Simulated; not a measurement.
# Mg4Sn4Sr4, r2SCAN: a self-consistent calculation at fixed positions

Program: an electronic-structure code (development build), plane waves with its own PAW datasets. The cell matches entry 1523525 of the Crystallography Open Database, at 0.992 times its volume per atom.

## Input

Lengths are in Å, energies in eV and positions fractional. Keys for the starting density, mixing and convergence are left out.

```yaml
crystal:
  lattice:
    - [8.158447, 0.0, 0.0]
    - [0.0, 4.907037, 0.0]
    - [0.0, 0.0, 8.726945]
  atoms:
    - { symbol: Mg, position: [0.644, 0.25, 0.066] }
    - { symbol: Mg, position: [0.856, 0.75, 0.566] }
    - { symbol: Mg, position: [0.144, 0.25, 0.434] }
    - { symbol: Mg, position: [0.356, 0.75, 0.934] }
    - { symbol: Sn, position: [0.278, 0.25, 0.108] }
    - { symbol: Sn, position: [0.222, 0.75, 0.608] }
    - { symbol: Sn, position: [0.778, 0.25, 0.392] }
    - { symbol: Sn, position: [0.722, 0.75, 0.892] }
    - { symbol: Sr, position: [0.511, 0.25, 0.688] }
    - { symbol: Sr, position: [0.989, 0.75, 0.188] }
    - { symbol: Sr, position: [0.011, 0.25, 0.812] }
    - { symbol: Sr, position: [0.489, 0.75, 0.312] }
kpoints:
  mp_grid: { grid: [3, 4, 2], shift: [0.5, 0.5, 0.0] }
magnetization:
  spin_polarized: false
scf:
  occupations: { method: fermi_dirac }
  lower_state_search: "off"
hamiltonian:
  pseudopotentials: { kind: paw }
  xc: r2scan
basis:
  ecutwfc: 500
```

## Result

- Free energy: -46088.7003 eV per cell, -3840.7250 eV per atom (its zero depends on the PAW datasets)
- Energy extrapolated to zero smearing: -46088.6908 eV per cell
- Valence electrons: 136
- k-points at the start of the run: 8
- Spin: not polarised

Electrons near each atom are the smooth valence density's integral over a sphere (radii in Å: Mg 1.40, Sn 1.40, Sr 1.40). The spheres may overlap, only waves up to 11 Å⁻¹ are summed, and the values aren't ionic charges.

| Atom | Electrons |
|---|---|
| Mg 1 | 8.87 |
| Mg 2 | 8.87 |
| Mg 3 | 8.87 |
| Mg 4 | 8.87 |
| Sn 5 | 12.38 |
| Sn 6 | 12.38 |
| Sn 7 | 12.38 |
| Sn 8 | 12.38 |
| Sr 9 | 8.02 |
| Sr 10 | 8.02 |
| Sr 11 | 8.02 |
| Sr 12 | 8.02 |

Long-wave Fourier components of the smooth valence density, as its integral over the cell times exp(-iG·r), in electrons:

| h k l | d, Å | Re | Im |
|---|---|---|---|
| 1 0 1 | 5.960 | -14.8 | 0.00 |
| 1 0 -1 | 5.960 | -14.8 | 0.00 |
| 0 0 2 | 4.364 | 12.6 | 0.00 |
| 0 1 1 | 4.277 | -16.0 | 0.00 |
| 0 1 -1 | 4.277 | 16.0 | 0.00 |
| 2 0 0 | 4.079 | -21.8 | 0.00 |
| 1 0 2 | 3.848 | -19.1 | 0.00 |
| 1 0 -2 | 3.848 | 19.1 | 0.00 |
| 1 1 1 | 3.788 | -8.42 | 0.00 |
| 1 1 -1 | 3.788 | -8.42 | 0.00 |
| 1 -1 1 | 3.788 | 8.42 | 0.00 |
| 1 -1 -1 | 3.788 | 8.42 | 0.00 |
| 2 0 1 | 3.695 | -0.69 | 0.00 |
| 2 0 -1 | 3.695 | 0.69 | 0.00 |

This state isn't known to be the ground state.
